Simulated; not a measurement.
# H4Na2Fe2, PBE: a self-consistent calculation at fixed positions

Program: an electronic-structure code (development build), plane waves with its own PAW datasets. The cell is a known structure type with other elements put in, at an estimated volume. It was generated, and needn't be a real material.

## Input

Lengths are in Å, energies in eV and positions fractional. Keys for the starting density, mixing and convergence are left out.

```yaml
crystal:
  lattice:
    - [0.0, 0.0, 4.612277]
    - [5.338283, 0.0, 0.0]
    - [2.669142, 4.625088, -2.306138]
  atoms:
    - { symbol: H, position: [0.865, 0.085, 0.23] }
    - { symbol: H, position: [0.635, 0.915, 0.77] }
    - { symbol: H, position: [0.135, 0.315, 0.77] }
    - { symbol: H, position: [0.365, 0.685, 0.23] }
    - { symbol: Na, position: [0.28, 0.72, 0.56] }
    - { symbol: Na, position: [0.72, 0.28, 0.44] }
    - { symbol: Fe, position: [0.0, 0.0, 0.0] }
    - { symbol: Fe, position: [0.5, 0.0, 0.0] }
kpoints:
  mp_grid: { grid: [4, 4, 4], shift: [0.0, 0.0, 0.0] }
magnetization:
  spin_polarized: false
scf:
  occupations: { method: fermi_dirac }
  lower_state_search: "off"
hamiltonian:
  pseudopotentials: { kind: paw }
  xc: pbe
basis:
  ecutwfc: 420
```

## Result

- Free energy: -11993.9973 eV per cell, -1499.2497 eV per atom (its zero depends on the PAW datasets)
- Energy extrapolated to zero smearing: -11993.8534 eV per cell
- Valence electrons: 54
- k-points at the start of the run: 18
- Spin: not polarised

Electrons near each atom are the smooth valence density's integral over a sphere (radii in Å: H 0.66, Na 1.40, Fe 1.40). The spheres may overlap, only waves up to 11 Å⁻¹ are summed, and the values aren't ionic charges.

| Atom | Electrons |
|---|---|
| H 1 | 0.63 |
| H 2 | 0.63 |
| H 3 | 0.63 |
| H 4 | 0.63 |
| Na 5 | 8.34 |
| Na 6 | 8.34 |
| Fe 7 | 15.68 |
| Fe 8 | 15.63 |

Long-wave Fourier components of the smooth valence density, as its integral over the cell times exp(-iG·r), in electrons:

| h k l | d, Å | Re | Im |
|---|---|---|---|
| 0 0 1 | 4.625 | 13.7 | 0.00 |
| 0 1 0 | 4.624 | 25.4 | 0.00 |
| 0 1 1 | 4.624 | 25.4 | 0.00 |
| 1 0 0 | 4.128 | -2.73 | 0.00 |
| 1 0 -1 | 4.128 | -2.73 | 0.00 |
| 1 1 0 | 3.490 | 14.1 | 0.00 |
| 1 -1 -1 | 3.490 | 14.1 | 0.00 |
| 1 1 -1 | 2.786 | -12.0 | 2.49 |
| 1 1 1 | 2.786 | -12.0 | -2.49 |
| 1 -1 0 | 2.786 | -12.0 | 2.49 |
| 1 -1 -2 | 2.786 | -12.0 | -2.49 |
| 0 1 -1 | 2.670 | 27.3 | 0.00 |
| 0 1 2 | 2.670 | 27.3 | 0.00 |
| 0 2 1 | 2.669 | 31.9 | 0.00 |

This state isn't known to be the ground state.
